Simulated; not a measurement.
# Fe4Sb4Se4, BLYP with spin-orbit coupling: a self-consistent calculation at fixed positions

Program: an electronic-structure code (development build), plane waves with its own PAW datasets. The cell is a known structure type with other elements put in, at an estimated volume. It was generated, and needn't be a real material.

## Input

Lengths are in Å, energies in eV and positions fractional. Keys for the starting density, mixing and convergence are left out.

```yaml
crystal:
  lattice:
    - [6.105074, 0.0, 0.0]
    - [0.0, 6.013802, 0.0]
    - [2.299838, 0.0, 5.655327]
  atoms:
    - { symbol: Fe, position: [0.7, 0.015, 0.3] }
    - { symbol: Fe, position: [0.3, 0.515, 0.2] }
    - { symbol: Fe, position: [0.3, 0.985, 0.7] }
    - { symbol: Fe, position: [0.7, 0.485, 0.8] }
    - { symbol: Sb, position: [0.149, 0.131, 0.132] }
    - { symbol: Sb, position: [0.851, 0.631, 0.368] }
    - { symbol: Sb, position: [0.851, 0.869, 0.868] }
    - { symbol: Sb, position: [0.149, 0.369, 0.632] }
    - { symbol: Se, position: [0.644, 0.145, 0.667] }
    - { symbol: Se, position: [0.356, 0.645, 0.833] }
    - { symbol: Se, position: [0.356, 0.855, 0.333] }
    - { symbol: Se, position: [0.644, 0.355, 0.167] }
kpoints:
  mp_grid: { grid: [3, 3, 3], shift: [0.5, 0.5, 0.5] }
magnetization:
  noncollinear: true
  spin_orbit: true
scf:
  occupations: { method: fermi_dirac }
hamiltonian:
  pseudopotentials: { kind: paw_fr }
  xc: blyp
basis:
  ecutwfc: 420
```

## Result

- Free energy: -65889.8602 eV per cell, -5490.8217 eV per atom (its zero depends on the PAW datasets)
- Energy extrapolated to zero smearing: -65889.8439 eV per cell
- Valence electrons: 188
- k-points at the start of the run: 10
- Spin: spinor wavefunctions, with every site's spin moment under 0.01 μB

Electrons near each atom are the smooth valence density's integral over a sphere (radii in Å: Fe 1.40, Sb 1.40, Se 1.40). The spheres may overlap, only waves up to 11 Å⁻¹ are summed, and the values aren't ionic charges.

| Atom | Electrons |
|---|---|
| Fe 1 | 16.40 |
| Fe 2 | 16.40 |
| Fe 3 | 16.40 |
| Fe 4 | 16.40 |
| Sb 5 | 13.25 |
| Sb 6 | 13.25 |
| Sb 7 | 13.25 |
| Sb 8 | 13.25 |
| Se 9 | 15.44 |
| Se 10 | 15.44 |
| Se 11 | 15.44 |
| Se 12 | 15.44 |

Long-wave Fourier components of the smooth valence density, as its integral over the cell times exp(-iG·r), in electrons:

| h k l | d, Å | Re | Im |
|---|---|---|---|
| 1 0 0 | 5.655 | -22.9 | 0.00 |
| 0 1 1 | 4.120 | -11.7 | 0.00 |
| 0 1 -1 | 4.120 | -11.7 | 0.00 |
| 1 1 0 | 4.120 | 10.5 | 0.00 |
| 1 -1 0 | 4.120 | -10.5 | 0.00 |
| 1 1 1 | 3.874 | 34.9 | 0.00 |
| 1 -1 1 | 3.874 | 34.9 | 0.00 |
| 1 0 2 | 3.026 | -1.53 | 0.00 |
| 0 2 0 | 3.007 | 31.9 | 0.00 |
| 1 1 -1 | 2.965 | 13.0 | 0.00 |
| 1 -1 -1 | 2.965 | 13.0 | 0.00 |
| 0 0 2 | 2.828 | -60.3 | 0.00 |
| 2 0 0 | 2.828 | -56.2 | 0.00 |
| 1 1 2 | 2.703 | -11.8 | 0.00 |

This state isn't known to be the ground state.
